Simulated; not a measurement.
# BaSi2O5Cu, PBE0: a self-consistent calculation at fixed positions

Program: an electronic-structure code (development build), plane waves with its own PAW datasets. The cell is a known structure type with other elements put in, at an estimated volume. It was generated, and needn't be a real material.

## Input

Lengths are in Å, energies in eV and positions fractional. Keys for the starting density, mixing and convergence are left out.

```yaml
crystal:
  lattice:
    - [3.464297, 4.895957, 0.0]
    - [3.464297, -4.895957, 0.0]
    - [0.453783, 0.0, -4.21829]
  atoms:
    - { symbol: Ba, position: [0.0, 0.0, 0.0] }
    - { symbol: Si, position: [0.4879, 0.8705, 0.6] }
    - { symbol: Si, position: [0.1295, 0.5121, 0.4] }
    - { symbol: O, position: [0.238, 0.762, 0.5] }
    - { symbol: O, position: [0.5411, 0.0853, 0.757] }
    - { symbol: O, position: [0.9147, 0.4589, 0.243] }
    - { symbol: O, position: [0.6666, 0.7608, 0.535] }
    - { symbol: O, position: [0.2392, 0.3334, 0.465] }
    - { symbol: Cu, position: [0.5898, 0.4102, 0.5] }
kpoints:
  mp_grid: { grid: [2, 2, 3], shift: [0, 0, 0] }
magnetization:
  spin_polarized: false
scf:
  occupations: { method: fermi_dirac }
hamiltonian:
  pseudopotentials: { kind: paw }
  xc: pbe0
basis:
  ecutwfc: 420
```

## Result

The hybrid ran on the mesh above. Its free energy and density were then corrected to a 3×3×4 mesh, by adding the change that a PBE run showed between the two meshes.

- Free energy: -16689.0387 eV per cell, -1854.3376 eV per atom (its zero depends on the PAW datasets)
- Valence electrons: 67
- k-points at the start of the run: 6
- Spin: not polarised

Electrons near each atom are the smooth valence density's integral over a sphere (radii in Å: Ba 1.40, Si 1.40, O 0.95, Cu 1.40). The spheres may overlap, only waves up to 11 Å⁻¹ are summed, and the values aren't ionic charges.

| Atom | Electrons |
|---|---|
| Ba 1 | 7.27 |
| Si 2 | 8.62 |
| Si 3 | 8.62 |
| O 4 | 6.15 |
| O 5 | 5.96 |
| O 6 | 5.96 |
| O 7 | 5.97 |
| O 8 | 5.97 |
| Cu 9 | 18.69 |

Long-wave Fourier components of the smooth valence density, as its integral over the cell times exp(-iG·r), in electrons:

| h k l | d, Å | Re | Im |
|---|---|---|---|
| 0 1 0 | 5.634 | -11.4 | -5.34 |
| 1 0 0 | 5.634 | -11.4 | 5.34 |
| 1 -1 0 | 4.896 | 3.31 | -10.0 |
| 0 0 1 | 4.218 | -29.0 | 0.00 |
| 0 1 1 | 3.528 | 18.3 | 13.0 |
| 1 0 1 | 3.528 | 18.3 | -13.0 |
| 1 1 0 | 3.444 | 7.11 | 0.00 |
| 0 1 -1 | 3.243 | 19.7 | -8.70 |
| 1 0 -1 | 3.243 | 19.7 | 8.70 |
| 1 -1 1 | 3.196 | -4.83 | 7.76 |
| 1 -1 -1 | 3.196 | -4.83 | 7.76 |
| 1 -2 0 | 2.950 | 4.86 | 14.4 |
| 2 -1 0 | 2.950 | 4.86 | 14.4 |
| 1 1 1 | 2.820 | -12.0 | 0.00 |

This state isn't known to be the ground state.
